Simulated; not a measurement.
# EuSi2Al2, PBE: a self-consistent calculation at fixed positions

Program: an electronic-structure code (development build), plane waves with its own PAW datasets. The cell is a known structure type with other elements put in, then strained and with its atoms displaced. It was generated, and needn't be a real material.

## Input

Lengths are in Å, energies in eV and positions fractional. Keys for the starting density, mixing and convergence are left out.

```yaml
crystal:
  lattice:
    - [2.255681, 3.814214, -0.045283]
    - [-2.021227, 3.678852, -0.029649]
    - [-0.027157, -0.075148, 7.046256]
  atoms:
    - { symbol: Eu, position: [0.045528, 0.014108, 0.014951] }
    - { symbol: Si, position: [0.362856, 0.342527, 0.296552] }
    - { symbol: Si, position: [0.660475, 0.710126, 0.737005] }
    - { symbol: Al, position: [0.311073, 0.355416, 0.640147] }
    - { symbol: Al, position: [0.677956, 0.669577, 0.366102] }
kpoints:
  mp_grid: { grid: [5, 5, 3], shift: [0.0, 0.5, 0.0] }
magnetization:
  spin_polarized: true
scf:
  occupations: { method: fermi_dirac, width: 0.02 }
hamiltonian:
  pseudopotentials: { kind: paw }
  xc: pbe
basis:
  ecutwfc: 420
```

## Result

- Free energy: -11114.5862 eV per cell, -2222.9172 eV per atom (its zero depends on the PAW datasets)
- Energy extrapolated to zero smearing: -11114.5843 eV per cell
- Valence electrons: 31
- k-points at the start of the run: 38
- Spin: collinear
- Total spin moment of the cell: about 6.9 μB

Electrons near each atom are the smooth valence density's integral over a sphere (radii in Å: Eu 1.40, Si 1.40, Al 1.40). The spheres may overlap, only waves up to 11 Å⁻¹ are summed, and the values aren't ionic charges. The spin moments are the program's own, from other spheres that don't overlap.

| Atom | Electrons | Spin moment, μB |
|---|---|---|
| Eu 1 | 14.77 | 6.70 |
| Si 2 | 3.47 | -0.02 |
| Si 3 | 3.37 | -0.03 |
| Al 4 | 2.13 | -0.01 |
| Al 5 | 2.11 | 0.00 |

Long-wave Fourier components of the smooth valence density, as its integral over the cell times exp(-iG·r), in electrons:

| h k l | d, Å | Re | Im |
|---|---|---|---|
| 0 0 1 | 7.045 | 10.8 | -1.21 |
| 1 0 0 | 3.813 | 8.00 | -3.15 |
| 1 1 0 | 3.740 | 7.81 | -3.70 |
| 0 1 0 | 3.612 | 8.76 | -0.69 |
| 0 0 2 | 3.522 | 7.55 | -1.41 |
| 1 0 -1 | 3.377 | 12.6 | -1.98 |
| 1 1 -1 | 3.332 | 9.35 | -2.70 |
| 1 0 1 | 3.331 | 9.23 | -3.54 |
| 1 1 1 | 3.276 | 11.4 | -5.60 |
| 0 1 -1 | 3.220 | 12.6 | -0.08 |
| 0 1 1 | 3.209 | 9.20 | -1.36 |
| 1 0 -2 | 2.609 | 9.17 | -0.70 |
| 1 1 -2 | 2.591 | 9.02 | -1.60 |
| 1 0 2 | 2.567 | 8.16 | -4.12 |

This state isn't known to be the ground state.
